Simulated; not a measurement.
# Si2Ca4Ir4, PBE: a self-consistent calculation at fixed positions

Program: an electronic-structure code (development build), plane waves with its own PAW datasets. The cell is strained, with displaced atoms. It was generated, and needn't be a real material.

## Input

Lengths are in Å, energies in eV and positions fractional. Keys for the starting density, mixing and convergence are left out.

```yaml
crystal:
  lattice:
    - [4.803996, 2.897593, 0.031685]
    - [4.896154, -3.050368, 0.034105]
    - [1.251425, -0.017496, -7.233357]
  atoms:
    - { symbol: Si, position: [0.562352, 0.431453, 0.754941] }
    - { symbol: Si, position: [0.42737, 0.548879, 0.248514] }
    - { symbol: Ca, position: [0.732668, 0.936269, 0.175206] }
    - { symbol: Ca, position: [0.031272, 0.261951, 0.368793] }
    - { symbol: Ca, position: [0.279531, 0.03094, 0.871864] }
    - { symbol: Ca, position: [0.985101, 0.738519, 0.654177] }
    - { symbol: Ir, position: [0.769034, 0.522832, 0.974886] }
    - { symbol: Ir, position: [0.512994, 0.254778, 0.52015] }
    - { symbol: Ir, position: [0.20653, 0.5028, 0.015276] }
    - { symbol: Ir, position: [0.519095, 0.744168, 0.464677] }
kpoints:
  mp_grid: { grid: [4, 4, 3], shift: [0.5, 0.5, 0.5] }
magnetization:
  spin_polarized: false
scf:
  occupations: { method: cold, width: 0.0302 }
  lower_state_search: "off"
hamiltonian:
  pseudopotentials: { kind: paw }
  xc: pbe
basis:
  ecutwfc: 420
```

## Result

- Free energy: -56286.2739 eV per cell, -5628.6274 eV per atom (its zero depends on the PAW datasets)
- Energy extrapolated to zero smearing: -56286.2738 eV per cell
- Valence electrons: 116
- k-points at the start of the run: 24
- Spin: not polarised

Electrons near each atom are the smooth valence density's integral over a sphere (radii in Å: Si 1.40, Ca 1.40, Ir 1.40). The spheres may overlap, only waves up to 11 Å⁻¹ are summed, and the values aren't ionic charges.

| Atom | Electrons |
|---|---|
| Si 1 | 3.89 |
| Si 2 | 3.88 |
| Ca 3 | 8.63 |
| Ca 4 | 8.53 |
| Ca 5 | 8.50 |
| Ca 6 | 8.55 |
| Ir 7 | 16.14 |
| Ir 8 | 16.16 |
| Ir 9 | 16.17 |
| Ir 10 | 16.09 |

Long-wave Fourier components of the smooth valence density, as its integral over the cell times exp(-iG·r), in electrons:

| h k l | d, Å | Re | Im |
|---|---|---|---|
| 0 0 1 | 7.242 | -0.53 | -1.22 |
| 0 1 0 | 5.121 | -20.1 | 3.53 |
| 1 0 0 | 4.981 | -14.1 | 2.43 |
| 1 1 0 | 4.783 | -11.8 | 0.23 |
| 0 1 1 | 4.365 | -18.5 | 1.94 |
| 1 1 1 | 4.330 | -10.0 | 0.74 |
| 1 0 1 | 4.279 | 25.5 | -1.83 |
| 0 1 -1 | 4.019 | -14.0 | 4.73 |
| 1 0 -1 | 3.949 | 14.5 | -4.68 |
| 1 1 -1 | 3.721 | -6.17 | -2.76 |
| 0 0 2 | 3.621 | 34.3 | 5.31 |
| 1 1 2 | 3.145 | 28.0 | -5.19 |
| 0 1 2 | 3.086 | -14.6 | -1.87 |
| 1 0 2 | 3.056 | -8.58 | -3.59 |

This state isn't known to be the ground state.
